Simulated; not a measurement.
# Te7As6, r2SCAN: a self-consistent calculation at fixed positions

Program: an electronic-structure code (development build), plane waves with its own PAW datasets. The cell is a crystal's, with a point defect. It was generated, and needn't be a real material.

## Input

Lengths are in Å, energies in eV and positions fractional. Keys for the starting density, mixing and convergence are left out.

```yaml
crystal:
  lattice:
    - [-4.589445, 4.547635, 4.726778]
    - [4.412743, -4.457244, 4.459685]
    - [4.687651, 4.55545, -4.636387]
  atoms:
    - { symbol: Te, position: [0.17968, 0.192761, 0.161255] }
    - { symbol: Te, position: [0.511204, 0.041301, 0.3434] }
    - { symbol: Te, position: [0.973863, 0.823869, 0.463619] }
    - { symbol: Te, position: [0.300536, 0.484069, 0.983807] }
    - { symbol: Te, position: [0.647762, 0.666939, 0.685056] }
    - { symbol: Te, position: [0.026892, 0.351509, 0.510576] }
    - { symbol: Te, position: [0.493844, 0.943729, 0.827728] }
    - { symbol: As, position: [0.278804, 0.606661, 0.423452] }
    - { symbol: As, position: [0.381578, 0.297603, 0.624038] }
    - { symbol: As, position: [0.75333, 0.908411, 0.142509] }
    - { symbol: As, position: [0.138116, 0.736685, 0.88285] }
    - { symbol: As, position: [0.630915, 0.38687, 0.244848] }
    - { symbol: As, position: [0.879138, 0.103896, 0.741089] }
kpoints:
  mp_grid: { grid: [3, 3, 3], shift: [0.5, 0.0, 0.0] }
magnetization:
  spin_polarized: false
scf:
  occupations: { method: cold, width: 0.0302 }
  lower_state_search: "off"
hamiltonian:
  pseudopotentials: { kind: paw }
  xc: r2scan
basis:
  ecutwfc: 500
```

## Result

- Free energy: -78144.6777 eV per cell, -6011.1291 eV per atom (its zero depends on the PAW datasets)
- Energy extrapolated to zero smearing: -78144.6774 eV per cell
- Valence electrons: 202
- k-points at the start of the run: 14
- Spin: not polarised

Electrons near each atom are the smooth valence density's integral over a sphere (radii in Å: Te 1.40, As 1.40). The spheres may overlap, only waves up to 11 Å⁻¹ are summed, and the values aren't ionic charges.

| Atom | Electrons |
|---|---|
| Te 1 | 13.98 |
| Te 2 | 13.93 |
| Te 3 | 13.94 |
| Te 4 | 13.96 |
| Te 5 | 14.02 |
| Te 6 | 13.97 |
| Te 7 | 14.01 |
| As 8 | 13.86 |
| As 9 | 13.75 |
| As 10 | 13.72 |
| As 11 | 13.69 |
| As 12 | 13.65 |
| As 13 | 13.67 |

Long-wave Fourier components of the smooth valence density, as its integral over the cell times exp(-iG·r), in electrons:

| h k l | d, Å | Re | Im |
|---|---|---|---|
| 1 0 -1 | 6.590 | -9.59 | -8.78 |
| 1 0 0 | 6.530 | -9.85 | -14.4 |
| 0 0 1 | 6.505 | -16.4 | 2.54 |
| 0 1 -1 | 6.398 | 26.4 | 6.78 |
| 1 -1 0 | 6.362 | 12.8 | 26.5 |
| 0 1 0 | 6.338 | 4.75 | -0.55 |
| 1 1 -1 | 4.590 | -3.77 | -2.02 |
| 1 -1 1 | 4.550 | -11.5 | 6.29 |
| 1 -1 -1 | 4.547 | 12.8 | 9.28 |
| 2 0 -1 | 3.798 | -12.7 | -28.8 |
| 1 0 -2 | 3.783 | 8.37 | -35.3 |
| 1 1 -2 | 3.774 | 14.6 | 8.42 |
| 2 -1 -1 | 3.752 | 1.76 | 23.9 |
| 1 0 1 | 3.749 | -4.78 | -0.86 |

This state isn't known to be the ground state.
